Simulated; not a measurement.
# Be2Na2As4K4, PBE: a self-consistent calculation at fixed positions

Program: an electronic-structure code (development build), plane waves with its own PAW datasets. The cell is a known structure type with other elements put in, then strained and with its atoms displaced. It was generated, and needn't be a real material.

## Input

Lengths are in Å, energies in eV and positions fractional. Keys for the starting density, mixing and convergence are left out.

```yaml
crystal:
  lattice:
    - [-0.008115, 5.034768, -0.045967]
    - [6.445774, -2.527572, 0.059289]
    - [-0.129414, 2.612777, -10.505797]
  atoms:
    - { symbol: Be, position: [0.493639, 0.005416, 0.99436] }
    - { symbol: Na, position: [0.277051, 0.441078, 0.861536] }
    - { symbol: Na, position: [0.70968, 0.540502, 0.138041] }
    - { symbol: As, position: [0.465198, 0.307776, 0.376182] }
    - { symbol: As, position: [0.547743, 0.693374, 0.625273] }
    - { symbol: K, position: [0.015655, 0.861678, 0.828403] }
    - { symbol: K, position: [0.96957, 0.135598, 0.188712] }
    - { symbol: Be, position: [0.500898, 0.505142, 0.496694] }
    - { symbol: As, position: [0.347081, 0.749411, 0.07695] }
    - { symbol: As, position: [0.649012, 0.221088, 0.910289] }
    - { symbol: K, position: [0.176462, 0.767497, 0.408787] }
    - { symbol: K, position: [0.840441, 0.241756, 0.584151] }
kpoints:
  mp_grid: { grid: [4, 3, 2], shift: [0.5, 0.5, 0.0] }
magnetization:
  spin_polarized: false
scf:
  occupations: { method: fermi_dirac }
  lower_state_search: "off"
hamiltonian:
  pseudopotentials: { kind: paw }
  xc: pbe
basis:
  ecutwfc: 420
```

## Result

- Free energy: -28734.0100 eV per cell, -2394.5008 eV per atom (its zero depends on the PAW datasets)
- Energy extrapolated to zero smearing: -28733.8731 eV per cell
- Valence electrons: 118
- k-points at the start of the run: 12
- Spin: not polarised

Electrons near each atom are the smooth valence density's integral over a sphere (radii in Å: Be 1.31, Na 1.40, As 1.40, K 1.40). The spheres may overlap, only waves up to 11 Å⁻¹ are summed, and the values aren't ionic charges.

| Atom | Electrons |
|---|---|
| Be 1 | 3.73 |
| Na 2 | 8.29 |
| Na 3 | 8.29 |
| As 4 | 14.27 |
| As 5 | 14.22 |
| K 6 | 7.83 |
| K 7 | 7.83 |
| Be 8 | 3.40 |
| As 9 | 14.18 |
| As 10 | 14.37 |
| K 11 | 7.84 |
| K 12 | 7.84 |

Long-wave Fourier components of the smooth valence density, as its integral over the cell times exp(-iG·r), in electrons:

| h k l | d, Å | Re | Im |
|---|---|---|---|
| 0 0 1 | 10.481 | 8.54 | 0.46 |
| 0 1 0 | 6.441 | -11.7 | -0.61 |
| 0 1 -1 | 5.531 | 7.90 | -0.21 |
| 0 1 1 | 5.445 | 1.66 | 1.97 |
| 0 0 2 | 5.240 | 10.8 | 2.48 |
| 1 -1 1 | 4.603 | -26.1 | 1.18 |
| 1 0 1 | 4.582 | -5.36 | -1.11 |
| 1 0 0 | 4.561 | -24.9 | 0.93 |
| 1 -1 0 | 4.557 | -3.38 | 1.52 |
| 0 1 -2 | 4.100 | -30.8 | -1.16 |
| 0 1 2 | 4.030 | 27.4 | 4.93 |
| 1 -1 2 | 3.939 | 11.4 | -1.03 |
| 1 0 2 | 3.910 | 1.06 | -1.70 |
| 1 0 -1 | 3.872 | 9.27 | -0.88 |

This state isn't known to be the ground state.
